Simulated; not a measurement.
# Ni2As4, a composed functional: a self-consistent calculation at fixed positions

Program: an electronic-structure code (development build), plane waves with its own PAW datasets. The cell is a known structure type with other elements put in, then strained and with its atoms displaced. It was generated, and needn't be a real material.

## Input

Lengths are in Å, energies in eV and positions fractional. Keys for the starting density, mixing and convergence are left out.

```yaml
crystal:
  lattice:
    - [5.195942, 0.044564, 0.084739]
    - [0.050975, 6.105602, 0.050169]
    - [0.047176, 0.024417, 2.884768]
  atoms:
    - { symbol: Ni, position: [0.009346, 0.990635, 0.98547], spin: 2.0 }
    - { symbol: Ni, position: [0.52716, 0.493875, 0.487926], spin: 2.0 }
    - { symbol: As, position: [0.18171, 0.390136, 0.976465], spin: 0.0 }
    - { symbol: As, position: [0.823804, 0.63471, 0.994099], spin: 0.0 }
    - { symbol: As, position: [0.660584, 0.139613, 0.458218], spin: 0.0 }
    - { symbol: As, position: [0.303566, 0.849346, 0.46744], spin: 0.0 }
kpoints:
  mp_grid: { grid: [4, 3, 6], shift: [0, 0, 0] }
magnetization:
  spin_polarized: true
scf:
  occupations: { method: fermi_dirac, width: 0.1105 }
hamiltonian:
  pseudopotentials: { kind: paw }
  xc:
    exchange: pbe
    correlation: pbe
    exx: { coeff: 0.346, omega: 0.332 }
basis:
  ecutwfc: 420
```

## Result

- Free energy: -31105.7611 eV per cell, -5184.2935 eV per atom (its zero depends on the PAW datasets)
- Energy extrapolated to zero smearing: -31105.7339 eV per cell
- Valence electrons: 96
- k-points at the start of the run: 38
- Spin: collinear
- Total spin moment of the cell: about 1.6 μB

Electrons near each atom are the smooth valence density's integral over a sphere (radii in Å: Ni 1.38, As 1.40). The spheres may overlap, only waves up to 11 Å⁻¹ are summed, and the values aren't ionic charges. The spin moments are the program's own, from other spheres that don't overlap.

| Atom | Electrons | Spin moment, μB |
|---|---|---|
| Ni 1 | 18.06 | 0.86 |
| Ni 2 | 18.30 | 0.75 |
| As 3 | 14.23 | 0.01 |
| As 4 | 14.37 | 0.02 |
| As 5 | 14.16 | 0.00 |
| As 6 | 14.24 | 0.01 |

Long-wave Fourier components of the smooth valence density, as the integral over the cell of the density times exp(-iG·r), in electrons:

| h k l | d, Å | Re | Im |
|---|---|---|---|
| 0 1 0 | 6.104 | -2.83 | 2.39 |
| 1 0 0 | 5.193 | 0.21 | 0.36 |
| 1 1 0 | 3.988 | 18.8 | 1.59 |
| 1 -1 0 | 3.924 | 14.6 | -6.26 |
| 0 2 0 | 3.052 | 23.0 | 2.26 |
| 0 0 1 | 2.883 | 0.41 | -2.52 |
| 1 2 0 | 2.651 | 34.2 | 2.34 |
| 0 1 1 | 2.624 | 1.62 | 0.12 |
| 1 -2 0 | 2.613 | -29.6 | -1.96 |
| 2 0 0 | 2.597 | 2.09 | -7.85 |
| 0 1 -1 | 2.591 | 1.31 | 3.57 |
| 1 0 1 | 2.556 | 41.3 | 2.63 |
| 1 0 -1 | 2.487 | 37.8 | -6.44 |
| 2 1 0 | 2.404 | -17.5 | -1.31 |

This state isn't known to be the ground state.
